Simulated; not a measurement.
# La4Pb2C10, r2SCAN: a self-consistent calculation at fixed positions

Program: an electronic-structure code (development build), plane waves with its own PAW datasets. The cell is a known structure type with other elements put in, then strained and with its atoms displaced. It was generated, and needn't be a real material.

## Input

Lengths are in Å, energies in eV and positions fractional. Keys for the starting density, mixing and convergence are left out.

```yaml
crystal:
  lattice:
    - [4.247591, -0.00163, -0.003002]
    - [2.126808, -7.880448, -0.000434]
    - [0.006044, 0.001162, -8.597543]
  atoms:
    - { symbol: La, position: [0.806498, 0.402313, 0.744734] }
    - { symbol: La, position: [0.20143, 0.577042, 0.246797] }
    - { symbol: La, position: [0.984951, 0.004714, 0.997703] }
    - { symbol: La, position: [0.983037, 0.020873, 0.514155] }
    - { symbol: Pb, position: [0.449837, 0.106851, 0.741775] }
    - { symbol: Pb, position: [0.572703, 0.882246, 0.252781] }
    - { symbol: C, position: [0.169032, 0.642857, 0.882888] }
    - { symbol: C, position: [0.8277, 0.371284, 0.392524] }
    - { symbol: C, position: [0.838166, 0.364799, 0.110197] }
    - { symbol: C, position: [0.210921, 0.640653, 0.597618] }
    - { symbol: C, position: [0.320169, 0.320641, 0.991417] }
    - { symbol: C, position: [0.631853, 0.693691, 0.475308] }
    - { symbol: C, position: [0.626207, 0.691483, 0.011146] }
    - { symbol: C, position: [0.312512, 0.329331, 0.50427] }
    - { symbol: C, position: [0.619544, 0.790726, 0.755824] }
    - { symbol: C, position: [0.367566, 0.228682, 0.234651] }
kpoints:
  mp_grid: { grid: [5, 3, 2], shift: [0.5, 0.0, 0.5] }
magnetization:
  spin_polarized: false
scf:
  occupations: { method: cold, width: 0.0577 }
  lower_state_search: "off"
hamiltonian:
  pseudopotentials: { kind: paw }
  xc: r2scan
basis:
  ecutwfc: 500
```

## Result

- Free energy: -51382.0356 eV per cell, -3211.3772 eV per atom (its zero depends on the PAW datasets)
- Energy extrapolated to zero smearing: -51382.0365 eV per cell
- Valence electrons: 112
- k-points at the start of the run: 15
- Spin: not polarised

Electrons near each atom are the smooth valence density's integral over a sphere (radii in Å: La 1.40, Pb 1.40, C 1.06). The spheres may overlap, only waves up to 11 Å⁻¹ are summed, and the values aren't ionic charges.

| Atom | Electrons |
|---|---|
| La 1 | 8.11 |
| La 2 | 8.14 |
| La 3 | 8.18 |
| La 4 | 8.23 |
| Pb 5 | 12.40 |
| Pb 6 | 12.28 |
| C 7 | 3.07 |
| C 8 | 3.13 |
| C 9 | 3.12 |
| C 10 | 3.08 |
| C 11 | 3.19 |
| C 12 | 3.21 |
| C 13 | 3.17 |
| C 14 | 3.20 |
| C 15 | 3.10 |
| C 16 | 3.12 |

Long-wave Fourier components of the smooth valence density, as its integral over the cell times exp(-iG·r), in electrons:

| h k l | d, Å | Re | Im |
|---|---|---|---|
| 0 0 1 | 8.598 | -0.77 | 0.35 |
| 0 1 0 | 7.880 | 7.58 | -1.29 |
| 0 1 -1 | 5.810 | -11.0 | -1.94 |
| 0 1 1 | 5.808 | 11.1 | 3.48 |
| 0 0 2 | 4.299 | -11.6 | -1.86 |
| 1 1 0 | 4.102 | -10.3 | -0.09 |
| 1 0 0 | 4.100 | -7.56 | 0.79 |
| 0 2 0 | 3.940 | 4.84 | 0.58 |
| 0 1 -2 | 3.774 | 1.33 | 0.74 |
| 0 1 2 | 3.773 | -3.21 | -1.72 |
| 1 1 1 | 3.704 | 0.56 | 2.53 |
| 1 0 1 | 3.703 | 0.23 | 0.01 |
| 1 1 -1 | 3.700 | -0.98 | -1.10 |
| 1 0 -1 | 3.699 | 1.12 | -0.16 |

This state isn't known to be the ground state.
